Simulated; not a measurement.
# WC, r2SCAN: a self-consistent calculation at fixed positions

Program: an electronic-structure code (development build), plane waves with its own PAW datasets. The cell matches entry 2102301 of the Crystallography Open Database, at 0.995 times its volume per atom.

## Input

Lengths are in Å, energies in eV and positions fractional. Keys for the starting density, mixing and convergence are left out.

```yaml
crystal:
  lattice:
    - [2.88980811, 0.0, 0.0]
    - [-1.44490405, 2.5026467, 0.0]
    - [0.0, 0.0, 2.82471379]
  atoms:
    - { symbol: W, position: [0.0, 0.0, 0.0] }
    - { symbol: C, position: [0.66667, 0.33333, 0.5] }
kpoints:
  mp_grid: { grid: [7, 7, 6], shift: [0.0, 0.0, 0.5] }
magnetization:
  spin_polarized: false
scf:
  occupations: { method: fermi_dirac, width: 0.0256 }
  lower_state_search: "off"
hamiltonian:
  pseudopotentials: { kind: paw }
  xc: r2scan
basis:
  ecutwfc: 500
```

## Result

- Free energy: -10649.3167 eV per cell, -5324.6584 eV per atom (its zero depends on the PAW datasets)
- Energy extrapolated to zero smearing: -10649.3163 eV per cell
- Valence electrons: 18
- k-points at the start of the run: 24
- Spin: not polarised

Electrons near each atom are the smooth valence density's integral over a sphere (radii in Å: W 1.40, C 1.06). The spheres may overlap, only waves up to 11 Å⁻¹ are summed, and the values aren't ionic charges.

| Atom | Electrons |
|---|---|
| W 1 | 13.04 |
| C 2 | 4.15 |

Long-wave Fourier components of the smooth valence density, as its integral over the cell times exp(-iG·r), in electrons:

| h k l | d, Å | Re | Im |
|---|---|---|---|
| 0 0 1 | 2.825 | 4.59 | 0.00 |
| 1 0 0 | 2.503 | 4.82 | 1.62 |
| 0 1 0 | 2.503 | 4.82 | -1.62 |
| 1 -1 0 | 2.503 | 4.82 | -1.62 |
| 0 1 1 | 1.873 | 3.88 | 0.92 |
| 0 1 -1 | 1.873 | 3.88 | 0.92 |
| 1 0 1 | 1.873 | 3.88 | -0.92 |
| 1 0 -1 | 1.873 | 3.88 | -0.92 |
| 1 -1 1 | 1.873 | 3.88 | 0.92 |
| 1 -1 -1 | 1.873 | 3.88 | 0.92 |
| 1 1 0 | 1.445 | 2.01 | 0.00 |
| 1 -2 0 | 1.445 | 2.01 | 0.00 |
| 2 -1 0 | 1.445 | 2.01 | 0.00 |
| 0 0 2 | 1.412 | 1.82 | 0.00 |

This state isn't known to be the ground state.
